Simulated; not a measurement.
# CsTeAu5S2, BLYP: a self-consistent calculation at fixed positions

Program: an electronic-structure code (development build), plane waves with its own PAW datasets. The cell is a known structure type with other elements put in, then strained and with its atoms displaced. It was generated, and needn't be a real material.

## Input

Lengths are in Å, energies in eV and positions fractional. Keys for the starting density, mixing and convergence are left out.

```yaml
crystal:
  lattice:
    - [4.335451, -0.017001, -0.115885]
    - [-0.017001, 4.235446, 0.054149]
    - [-0.302025, 0.141127, 11.035221]
  atoms:
    - { symbol: Cs, position: [0.460612, 0.44851, 0.492546] }
    - { symbol: Te, position: [0.596254, 0.505002, 0.001001] }
    - { symbol: Au, position: [0.057951, 0.055647, 0.013436] }
    - { symbol: Au, position: [0.970985, 0.482484, 0.181602] }
    - { symbol: Au, position: [0.469418, 0.060963, 0.198793] }
    - { symbol: Au, position: [0.0012, 0.564276, 0.812381] }
    - { symbol: Au, position: [0.525438, 0.985483, 0.817827] }
    - { symbol: S, position: [0.984923, 0.976915, 0.335492] }
    - { symbol: S, position: [0.005087, 0.99271, 0.661506] }
kpoints:
  mp_grid: { grid: [4, 4, 2], shift: [0.0, 0.0, 0.0] }
magnetization:
  spin_polarized: false
scf:
  occupations: { method: fermi_dirac }
  lower_state_search: "off"
hamiltonian:
  pseudopotentials: { kind: paw }
  xc: blyp
basis:
  ecutwfc: 420
```

## Result

- Free energy: -80378.9617 eV per cell, -8930.9957 eV per atom (its zero depends on the PAW datasets)
- Energy extrapolated to zero smearing: -80378.9330 eV per cell
- Valence electrons: 132
- k-points at the start of the run: 20
- Spin: not polarised

Electrons near each atom are the smooth valence density's integral over a sphere (radii in Å: Cs 1.40, Te 1.40, Au 1.40, S 1.32). The spheres may overlap, only waves up to 11 Å⁻¹ are summed, and the values aren't ionic charges.

| Atom | Electrons |
|---|---|
| Cs 1 | 6.71 |
| Te 2 | 14.22 |
| Au 3 | 17.93 |
| Au 4 | 17.97 |
| Au 5 | 17.87 |
| Au 6 | 17.86 |
| Au 7 | 17.80 |
| S 8 | 5.24 |
| S 9 | 5.24 |

Long-wave Fourier components of the smooth valence density, as its integral over the cell times exp(-iG·r), in electrons:

| h k l | d, Å | Re | Im |
|---|---|---|---|
| 0 0 1 | 11.021 | 47.3 | -2.48 |
| 0 0 2 | 5.510 | -14.7 | -0.78 |
| 1 0 0 | 4.331 | 7.45 | 2.60 |
| 0 1 0 | 4.234 | 5.41 | -5.48 |
| 1 0 -1 | 4.107 | 7.81 | 3.63 |
| 0 1 1 | 3.986 | -11.5 | -2.78 |
| 1 0 1 | 3.959 | 3.17 | 3.57 |
| 0 1 -1 | 3.920 | 14.4 | -3.35 |
| 0 0 3 | 3.674 | -23.0 | -1.66 |
| 1 0 -2 | 3.498 | 0.10 | 4.35 |
| 0 1 2 | 3.399 | -15.4 | -3.53 |
| 1 0 2 | 3.319 | -3.87 | -5.29 |
| 0 1 -2 | 3.317 | 3.46 | -6.44 |
| 1 -1 0 | 3.038 | -15.9 | -14.9 |

This state isn't known to be the ground state.
